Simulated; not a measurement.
# GaBaCd2Se4, a composed functional: a self-consistent calculation at fixed positions

Program: an electronic-structure code (development build), plane waves with its own PAW datasets. The cell is a known structure type with other elements put in, at an estimated volume. It was generated, and needn't be a real material.

## Input

Lengths are in Å, energies in eV and positions fractional. Keys for the starting density, mixing and convergence are left out.

```yaml
crystal:
  lattice:
    - [-3.578918, 3.682868, 4.18487]
    - [3.578918, -3.682868, 4.18487]
    - [3.578918, 3.682868, -4.18487]
  atoms:
    - { symbol: Ga, position: [0.5, 0.5, 0.0] }
    - { symbol: Ba, position: [0.0, 0.0, 0.0] }
    - { symbol: Cd, position: [0.7092, 0.2092, 0.5] }
    - { symbol: Cd, position: [0.2908, 0.7908, 0.5] }
    - { symbol: Se, position: [0.85125, 0.85325, 0.384] }
    - { symbol: Se, position: [0.46925, 0.46725, 0.616] }
    - { symbol: Se, position: [0.14875, 0.53275, 0.002] }
    - { symbol: Se, position: [0.53075, 0.14675, 0.998] }
kpoints:
  mp_grid: { grid: [3, 4, 4], shift: [0.5, 0.5, 0.0] }
magnetization:
  spin_polarized: false
scf:
  occupations: { method: fermi_dirac }
  lower_state_search: "off"
hamiltonian:
  pseudopotentials: { kind: paw }
  xc: { exchange: slater, correlation: pbe }
basis:
  ecutwfc: 420
```

## Result

- Free energy: -46901.0282 eV per cell, -5862.6285 eV per atom (its zero depends on the PAW datasets)
- Energy extrapolated to zero smearing: -46900.9757 eV per cell
- Valence electrons: 127
- k-points at the start of the run: 24
- Spin: not polarised

Electrons near each atom are the smooth valence density's integral over a sphere (radii in Å: Ga 1.40, Ba 1.40, Cd 1.40, Se 1.40). The spheres may overlap, only waves up to 11 Å⁻¹ are summed, and the values aren't ionic charges.

| Atom | Electrons |
|---|---|
| Ga 1 | 12.27 |
| Ba 2 | 7.27 |
| Cd 3 | 18.68 |
| Cd 4 | 18.68 |
| Se 5 | 15.00 |
| Se 6 | 15.00 |
| Se 7 | 15.00 |
| Se 8 | 15.00 |

Long-wave Fourier components of the smooth valence density, as its integral over the cell times exp(-iG·r), in electrons:

| h k l | d, Å | Re | Im |
|---|---|---|---|
| 0 1 -1 | 5.529 | -24.3 | 0.00 |
| 1 0 0 | 5.529 | -24.3 | 0.00 |
| 0 1 0 | 5.440 | -6.21 | 0.00 |
| 1 0 -1 | 5.440 | -6.21 | 0.00 |
| 0 0 1 | 5.133 | -9.55 | 0.00 |
| 1 -1 0 | 5.133 | -9.55 | 0.00 |
| 1 1 -1 | 4.185 | -34.1 | 0.00 |
| 1 -1 1 | 3.683 | 8.68 | 0.00 |
| 1 -1 -1 | 3.579 | 7.66 | 0.00 |
| 0 2 -1 | 3.244 | 35.3 | -35.9 |
| 1 1 0 | 3.244 | 35.3 | 35.9 |
| 1 1 -2 | 3.244 | 35.3 | 35.9 |
| 2 0 -1 | 3.244 | 35.3 | -35.9 |
| 0 1 -2 | 3.050 | 7.35 | -23.5 |

This state isn't known to be the ground state.
